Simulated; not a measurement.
# Se2SnCs, PBE: a self-consistent calculation at fixed positions

Program: an electronic-structure code (development build), plane waves with its own PAW datasets. The system is an isolated atom, molecule or cluster in a periodic box.

## Input

Lengths are in Å, energies in eV and positions fractional. Keys for the starting density, mixing and convergence are left out.

```yaml
crystal:
  lattice:
    - [18.773629, 0.0, 0.0]
    - [0.0, 18.773629, 0.0]
    - [0.0, 0.0, 18.773629]
  atoms:
    - { symbol: Se, position: [0.5, 0.5, 0.5] }
    - { symbol: Sn, position: [0.428436933, 0.5, 0.393819901] }
    - { symbol: Se, position: [0.301622081, 0.5, 0.412024885] }
    - { symbol: Cs, position: [0.507119902, 0.69386461, 0.47743145] }
kpoints:
  mp_grid: { grid: [1, 1, 1], shift: [0.0, 0.0, 0.0] }
magnetization:
  spin_polarized: true
scf:
  occupations: { method: cold, width: 0.0201 }
hamiltonian:
  pseudopotentials: { kind: paw }
  xc: pbe
basis:
  ecutwfc: 420
```

## Result

- Free energy: -22633.0618 eV per cell, -5658.2655 eV per atom (its zero depends on the PAW datasets)
- Energy extrapolated to zero smearing: -22633.0618 eV per cell
- Valence electrons: 55
- k-points at the start of the run: 1
- Spin: collinear
- Total spin moment of the cell: about 1.0 μB

Electrons near each atom are the smooth valence density's integral over a sphere (radii in Å: Se 1.40, Sn 1.40, Cs 1.40). The spheres may overlap, only waves up to 11 Å⁻¹ are summed, and the values aren't ionic charges. The spin moments are the program's own, from other spheres that don't overlap.

| Atom | Electrons | Spin moment, μB |
|---|---|---|
| Se 1 | 14.96 | 0.15 |
| Sn 2 | 12.30 | 0.07 |
| Se 3 | 14.91 | 0.21 |
| Cs 4 | 6.67 | 0.00 |

Long-wave Fourier components of the smooth valence density, as its integral over the cell times exp(-iG·r), in electrons:

| h k l | d, Å | Re | Im |
|---|---|---|---|
| 0 0 1 | 18.774 | -48.7 | -18.1 |
| 0 1 0 | 18.774 | -48.9 | 7.58 |
| 1 0 0 | 18.774 | -41.7 | -20.9 |
| 0 1 1 | 13.275 | 43.9 | 9.79 |
| 0 1 -1 | 13.275 | 41.8 | -24.4 |
| 1 0 1 | 13.275 | 26.1 | 28.3 |
| 1 0 -1 | 13.275 | 49.1 | 5.80 |
| 1 1 0 | 13.275 | 35.7 | 13.4 |
| 1 -1 0 | 13.275 | 36.2 | 28.2 |
| 1 1 1 | 10.839 | -21.4 | -20.3 |
| 1 1 -1 | 10.839 | -42.1 | 0.41 |
| 1 -1 1 | 10.839 | -19.9 | -34.6 |
| 1 -1 -1 | 10.839 | -44.7 | -13.8 |
| 0 0 2 | 9.387 | 32.7 | 28.6 |

This state isn't known to be the ground state.
